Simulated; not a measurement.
# TmCr3, PBE: a self-consistent calculation at fixed positions

Program: an electronic-structure code (development build), plane waves with its own PAW datasets. The cell is a known structure type with other elements put in, at an estimated volume. It was generated, and needn't be a real material.

## Input

Lengths are in Å, energies in eV and positions fractional. Keys for the starting density, mixing and convergence are left out.

```yaml
crystal:
  lattice:
    - [3.977026, 0.0, 0.0]
    - [0.0, 3.977026, 0.0]
    - [0.0, 0.0, 3.977026]
  atoms:
    - { symbol: Tm, position: [0.0, 0.0, 0.0] }
    - { symbol: Cr, position: [0.0, 0.5, 0.5] }
    - { symbol: Cr, position: [0.5, 0.0, 0.5] }
    - { symbol: Cr, position: [0.5, 0.5, 0.0] }
kpoints:
  mp_grid: { grid: [5, 5, 5], shift: [0.0, 0.0, 0.0] }
magnetization:
  spin_polarized: false
scf:
  occupations: { method: fermi_dirac }
  lower_state_search: "off"
hamiltonian:
  pseudopotentials: { kind: paw }
  xc: pbe
basis:
  ecutwfc: 420
```

## Result

- Free energy: -23040.7314 eV per cell, -5760.1828 eV per atom (its zero depends on the PAW datasets)
- Energy extrapolated to zero smearing: -23040.4859 eV per cell
- Valence electrons: 65
- k-points at the start of the run: 10
- Spin: not polarised

Electrons near each atom are the smooth valence density's integral over a sphere (radii in Å: Tm 1.40, Cr 1.40). The spheres may overlap, only waves up to 11 Å⁻¹ are summed, and the values aren't ionic charges.

| Atom | Electrons |
|---|---|
| Tm 1 | 21.26 |
| Cr 2 | 13.35 |
| Cr 3 | 13.35 |
| Cr 4 | 13.35 |

Long-wave Fourier components of the smooth valence density, as its integral over the cell times exp(-iG·r), in electrons:

| h k l | d, Å | Re | Im |
|---|---|---|---|
| 0 0 1 | 3.977 | 7.17 | 0.00 |
| 0 1 0 | 3.977 | 7.17 | 0.00 |
| 1 0 0 | 3.977 | 7.17 | 0.00 |
| 0 1 1 | 2.812 | 6.19 | 0.00 |
| 0 1 -1 | 2.812 | 6.19 | 0.00 |
| 1 0 1 | 2.812 | 6.19 | 0.00 |
| 1 0 -1 | 2.812 | 6.19 | 0.00 |
| 1 1 0 | 2.812 | 6.19 | 0.00 |
| 1 -1 0 | 2.812 | 6.19 | 0.00 |
| 1 1 1 | 2.296 | 35.7 | 0.00 |
| 1 1 -1 | 2.296 | 35.7 | 0.00 |
| 1 -1 1 | 2.296 | 35.7 | 0.00 |
| 1 -1 -1 | 2.296 | 35.7 | 0.00 |
| 0 0 2 | 1.988 | 31.0 | 0.00 |

This state isn't known to be the ground state.
